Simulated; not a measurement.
# Cm2O4, r2SCAN: a self-consistent calculation at fixed positions

Program: an electronic-structure code (development build), plane waves with its own PAW datasets. The cell is a known structure type with other elements put in, at an estimated volume. It was generated, and needn't be a real material.

## Input

Lengths are in Å, energies in eV and positions fractional. Keys for the starting density, mixing and convergence are left out.

```yaml
crystal:
  lattice:
    - [2.668762, 2.668762, 0.0]
    - [-2.668762, 2.668762, 0.0]
    - [0.0, 0.0, 5.337524]
  atoms:
    - { symbol: Cm, position: [0.0, 0.0, 0.0], spin: 6.0 }
    - { symbol: Cm, position: [0.5, 0.5, 0.5], spin: 6.0 }
    - { symbol: O, position: [0.5, 0.0, 0.25] }
    - { symbol: O, position: [0.0, 0.5, 0.75] }
    - { symbol: O, position: [0.5, 0.0, 0.75] }
    - { symbol: O, position: [0.0, 0.5, 0.25] }
kpoints:
  mp_grid: { grid: [5, 5, 4], shift: [0.5, 0.5, 0.5] }
magnetization:
  spin_polarized: true
scf:
  occupations: { method: fermi_dirac, width: 0.0104 }
hamiltonian:
  pseudopotentials: { kind: paw }
  xc: r2scan
basis:
  ecutwfc: 500
```

## Result

- Free energy: -34680.7818 eV per cell, -5780.1303 eV per atom (its zero depends on the PAW datasets)
- Energy extrapolated to zero smearing: -34680.7813 eV per cell
- Valence electrons: 60
- k-points at the start of the run: 12
- Spin: collinear
- Total spin moment of the cell: about 12.0 μB

Electrons near each atom are the smooth valence density's integral over a sphere (radii in Å: Cm 1.40, O 0.95). The spheres may overlap, only waves up to 11 Å⁻¹ are summed, and the values aren't ionic charges. The spin moments are the program's own, from other spheres that don't overlap.

| Atom | Electrons | Spin moment, μB |
|---|---|---|
| Cm 1 | 15.48 | 5.83 |
| Cm 2 | 15.48 | 5.83 |
| O 3 | 5.74 | -0.15 |
| O 4 | 5.74 | -0.15 |
| O 5 | 5.74 | -0.15 |
| O 6 | 5.74 | -0.15 |

Long-wave Fourier components of the smooth valence density, as its integral over the cell times exp(-iG·r), in electrons:

| h k l | d, Å | Re | Im |
|---|---|---|---|
| 0 1 1 | 3.082 | 19.6 | 0.00 |
| 0 1 -1 | 3.082 | 19.6 | 0.00 |
| 1 0 1 | 3.082 | 19.6 | 0.00 |
| 1 0 -1 | 3.082 | 19.6 | 0.00 |
| 0 0 2 | 2.669 | -0.04 | 0.00 |
| 1 1 0 | 2.669 | -0.03 | 0.00 |
| 1 -1 0 | 2.669 | -0.03 | 0.00 |
| 0 2 0 | 1.887 | 20.8 | 0.00 |
| 1 1 2 | 1.887 | 20.8 | 0.00 |
| 1 1 -2 | 1.887 | 20.8 | 0.00 |
| 1 -1 2 | 1.887 | 20.8 | 0.00 |
| 1 -1 -2 | 1.887 | 20.8 | 0.00 |
| 2 0 0 | 1.887 | 20.8 | 0.00 |
| 0 1 3 | 1.609 | 6.57 | 0.00 |

This state isn't known to be the ground state. An open f shell has many self-consistent states, and a run often ends in a higher one.
